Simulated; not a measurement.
# Er2Cl2O4H4, PBE: a self-consistent calculation at fixed positions

Program: an electronic-structure code (development build), plane waves with its own PAW datasets. The cell is strained, with displaced atoms. It was generated, and needn't be a real material.

## Input

Lengths are in Å, energies in eV and positions fractional. Keys for the starting density, mixing and convergence are left out.

```yaml
crystal:
  lattice:
    - [6.235419, 0.017042, -0.015217]
    - [0.009857, 3.641071, 0.00764]
    - [-1.869894, 0.008386, 6.389606]
  atoms:
    - { symbol: Er, position: [0.289601, 0.262034, 0.113921] }
    - { symbol: Er, position: [0.71799, 0.757178, 0.895891] }
    - { symbol: Cl, position: [0.22587, 0.747573, 0.435331] }
    - { symbol: Cl, position: [0.768595, 0.275939, 0.57883] }
    - { symbol: O, position: [0.107922, 0.758901, 0.900662] }
    - { symbol: O, position: [0.905011, 0.239259, 0.106946] }
    - { symbol: H, position: [0.126349, 0.74381, 0.764963] }
    - { symbol: H, position: [0.869865, 0.231669, 0.244223] }
    - { symbol: O, position: [0.543525, 0.725334, 0.163375] }
    - { symbol: O, position: [0.454604, 0.219634, 0.840579] }
    - { symbol: H, position: [0.667229, 0.742043, 0.307473] }
    - { symbol: H, position: [0.339937, 0.243383, 0.697681] }
kpoints:
  mp_grid: { grid: [3, 5, 3], shift: [0.5, 0.0, 0.5] }
magnetization:
  spin_polarized: false
scf:
  occupations: { method: fermi_dirac, width: 0.0836 }
  lower_state_search: "off"
hamiltonian:
  pseudopotentials: { kind: paw }
  xc: pbe
basis:
  ecutwfc: 420
```

## Result

- Free energy: -28675.9425 eV per cell, -2389.6619 eV per atom (its zero depends on the PAW datasets)
- Energy extrapolated to zero smearing: -28675.4294 eV per cell
- Valence electrons: 86
- k-points at the start of the run: 23
- Spin: not polarised

Electrons near each atom are the smooth valence density's integral over a sphere (radii in Å: Er 1.40, Cl 1.28, O 0.95, H 0.66). The spheres may overlap, only waves up to 11 Å⁻¹ are summed, and the values aren't ionic charges.

| Atom | Electrons |
|---|---|
| Er 1 | 19.89 |
| Er 2 | 19.88 |
| Cl 3 | 6.22 |
| Cl 4 | 6.22 |
| O 5 | 5.87 |
| O 6 | 5.83 |
| H 7 | 1.11 |
| H 8 | 0.97 |
| O 9 | 5.80 |
| O 10 | 5.81 |
| H 11 | 0.86 |
| H 12 | 0.92 |

Long-wave Fourier components of the smooth valence density, as the integral over the cell of the density times exp(-iG·r), in electrons:

| h k l | d, Å | Re | Im |
|---|---|---|---|
| 0 0 1 | 6.385 | 33.9 | -0.71 |
| 1 0 0 | 5.980 | -8.45 | -0.19 |
| 1 0 -1 | 5.153 | 12.9 | 0.10 |
| 1 0 1 | 3.854 | -21.7 | 0.86 |
| 0 1 0 | 3.641 | -0.45 | 0.14 |
| 1 0 -2 | 3.221 | 20.5 | 0.44 |
| 0 0 2 | 3.192 | 7.32 | -0.71 |
| 0 1 1 | 3.169 | -12.6 | 2.67 |
| 0 1 -1 | 3.157 | 14.2 | -1.70 |
| 1 1 0 | 3.119 | -18.2 | 1.35 |
| 1 -1 0 | 3.101 | 18.9 | 0.17 |
| 2 0 -1 | 3.061 | -16.3 | 1.35 |
| 2 0 0 | 2.990 | -22.9 | 0.89 |
| 1 1 -1 | 2.977 | -16.6 | 2.62 |

This state isn't known to be the ground state. Spin polarisation was switched off, and a magnetic state may lie much lower.
